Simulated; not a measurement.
# F6PdZn, a composed functional: a self-consistent calculation at fixed positions

Program: an electronic-structure code (development build), plane waves with its own PAW datasets. The cell is disordered. It was generated, and needn't be a real material.

## Input

Lengths are in Å, energies in eV and positions fractional. Keys for the starting density, mixing and convergence are left out.

```yaml
crystal:
  lattice:
    - [4.753173, -0.279125, 0.297223]
    - [0.120154, 4.941713, -1.084334]
    - [-0.502039, 0.114707, 4.136191]
  atoms:
    - { symbol: F, position: [0.711705, 0.176988, 0.032797] }
    - { symbol: F, position: [0.324632, 0.255914, 0.115097] }
    - { symbol: F, position: [0.666166, 0.510132, 0.341232] }
    - { symbol: F, position: [0.062345, 0.588618, 0.485391] }
    - { symbol: F, position: [0.556055, 0.857808, 0.570189] }
    - { symbol: F, position: [0.816042, 0.713385, 0.883194] }
    - { symbol: Pd, position: [0.041439, 0.099445, 0.560137] }
    - { symbol: Zn, position: [0.322354, 0.718905, 0.022022] }
kpoints:
  mp_grid: { grid: [4, 4, 5], shift: [0.5, 0.0, 0.5] }
magnetization:
  spin_polarized: false
scf:
  occupations: { method: gaussian, width: 0.0261 }
  lower_state_search: "off"
hamiltonian:
  pseudopotentials: { kind: paw }
  xc: { exchange: rpbe, correlation: lda }
basis:
  ecutwfc: 420
```

## Result

- Free energy: -15294.4666 eV per cell, -1911.8083 eV per atom (its zero depends on the PAW datasets)
- Energy extrapolated to zero smearing: -15294.4643 eV per cell
- Valence electrons: 72
- k-points at the start of the run: 40
- Spin: not polarised

Electrons near each atom are the smooth valence density's integral over a sphere (radii in Å: F 0.96, Pd 1.40, Zn 1.40). The spheres may overlap, only waves up to 11 Å⁻¹ are summed, and the values aren't ionic charges.

| Atom | Electrons |
|---|---|
| F 1 | 6.49 |
| F 2 | 6.57 |
| F 3 | 6.47 |
| F 4 | 6.58 |
| F 5 | 6.56 |
| F 6 | 6.59 |
| Pd 7 | 16.59 |
| Zn 8 | 10.48 |

Long-wave Fourier components of the smooth valence density, as its integral over the cell times exp(-iG·r), in electrons:

| h k l | d, Å | Re | Im |
|---|---|---|---|
| 0 1 0 | 4.961 | 3.51 | 4.02 |
| 1 0 0 | 4.754 | 4.85 | -1.14 |
| 0 0 1 | 4.083 | -3.30 | -0.43 |
| 1 -1 0 | 3.539 | 4.79 | 5.02 |
| 0 1 -1 | 3.500 | 0.78 | -6.57 |
| 1 1 0 | 3.335 | 4.29 | -7.73 |
| 1 0 -1 | 3.211 | -12.4 | -9.36 |
| 1 0 1 | 2.996 | -16.8 | 6.16 |
| 0 1 1 | 2.892 | -10.1 | 11.2 |
| 1 1 -1 | 2.843 | 1.30 | 15.8 |
| 1 -1 1 | 2.794 | -14.5 | -0.34 |
| 1 -1 -1 | 2.568 | -3.14 | -5.14 |
| 0 2 0 | 2.481 | -10.0 | -18.0 |
| 1 1 1 | 2.383 | 5.46 | 7.74 |

This state isn't known to be the ground state.
